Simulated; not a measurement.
# In5IrYb, a composed functional: a self-consistent calculation at fixed positions

Program: an electronic-structure code (development build), plane waves with its own PAW datasets. The cell is strained, with displaced atoms. It was generated, and needn't be a real material.

## Input

Lengths are in Å, energies in eV and positions fractional. Keys for the starting density, mixing and convergence are left out.

```yaml
crystal:
  lattice:
    - [4.678319, -0.076128, 0.015576]
    - [-0.076128, 4.852675, 0.059025]
    - [0.024958, 0.094578, 7.628212]
  atoms:
    - { symbol: In, position: [0.530958, 0.450962, 0.985671] }
    - { symbol: Ir, position: [0.014737, 0.986616, 0.516083] }
    - { symbol: In, position: [0.50608, 0.998869, 0.298057] }
    - { symbol: In, position: [0.976515, 0.598113, 0.311305] }
    - { symbol: In, position: [0.532821, 0.046613, 0.68477] }
    - { symbol: In, position: [0.990438, 0.477787, 0.671643] }
    - { symbol: Yb, position: [0.042983, 0.005196, 0.005126] }
kpoints:
  mp_grid: { grid: [4, 4, 3], shift: [0.5, 0.0, 0.5] }
magnetization:
  spin_polarized: false
scf:
  occupations: { method: fermi_dirac }
  lower_state_search: "off"
hamiltonian:
  pseudopotentials: { kind: paw }
  xc:
    exchange: { pbe: { weight: 1.0, kappa: 0.829, mu: 0.1236 } }
    correlation: lyp
basis:
  ecutwfc: 420
```

## Result

- Free energy: -52988.0051 eV per cell, -7569.7150 eV per atom (its zero depends on the PAW datasets)
- Energy extrapolated to zero smearing: -52987.9243 eV per cell
- Valence electrons: 106
- k-points at the start of the run: 24
- Spin: not polarised

Electrons near each atom are the smooth valence density's integral over a sphere (radii in Å: In 1.40, Ir 1.40, Yb 1.40). The spheres may overlap, only waves up to 11 Å⁻¹ are summed, and the values aren't ionic charges.

| Atom | Electrons |
|---|---|
| In 1 | 11.46 |
| Ir 2 | 16.08 |
| In 3 | 11.53 |
| In 4 | 11.63 |
| In 5 | 11.59 |
| In 6 | 11.57 |
| Yb 7 | 22.03 |

Long-wave Fourier components of the smooth valence density, as the integral over the cell of the density times exp(-iG·r), in electrons:

| h k l | d, Å | Re | Im |
|---|---|---|---|
| 0 0 1 | 7.626 | 0.33 | 0.93 |
| 0 1 0 | 4.850 | 25.8 | -0.99 |
| 1 0 0 | 4.676 | 23.0 | -0.13 |
| 0 1 1 | 4.139 | 7.22 | -6.92 |
| 0 1 -1 | 4.047 | -10.5 | -2.94 |
| 1 0 1 | 3.999 | -5.69 | -3.70 |
| 1 0 -1 | 3.974 | -3.96 | -3.77 |
| 0 0 2 | 3.813 | 14.2 | -4.77 |
| 1 -1 0 | 3.422 | 4.30 | -15.7 |
| 1 1 0 | 3.314 | 4.78 | 1.95 |
| 1 -1 -1 | 3.136 | 28.4 | -3.81 |
| 1 -1 1 | 3.108 | 19.9 | -4.19 |
| 1 1 1 | 3.064 | 25.6 | -4.06 |
| 0 1 2 | 3.034 | 11.6 | -6.54 |

This state isn't known to be the ground state.
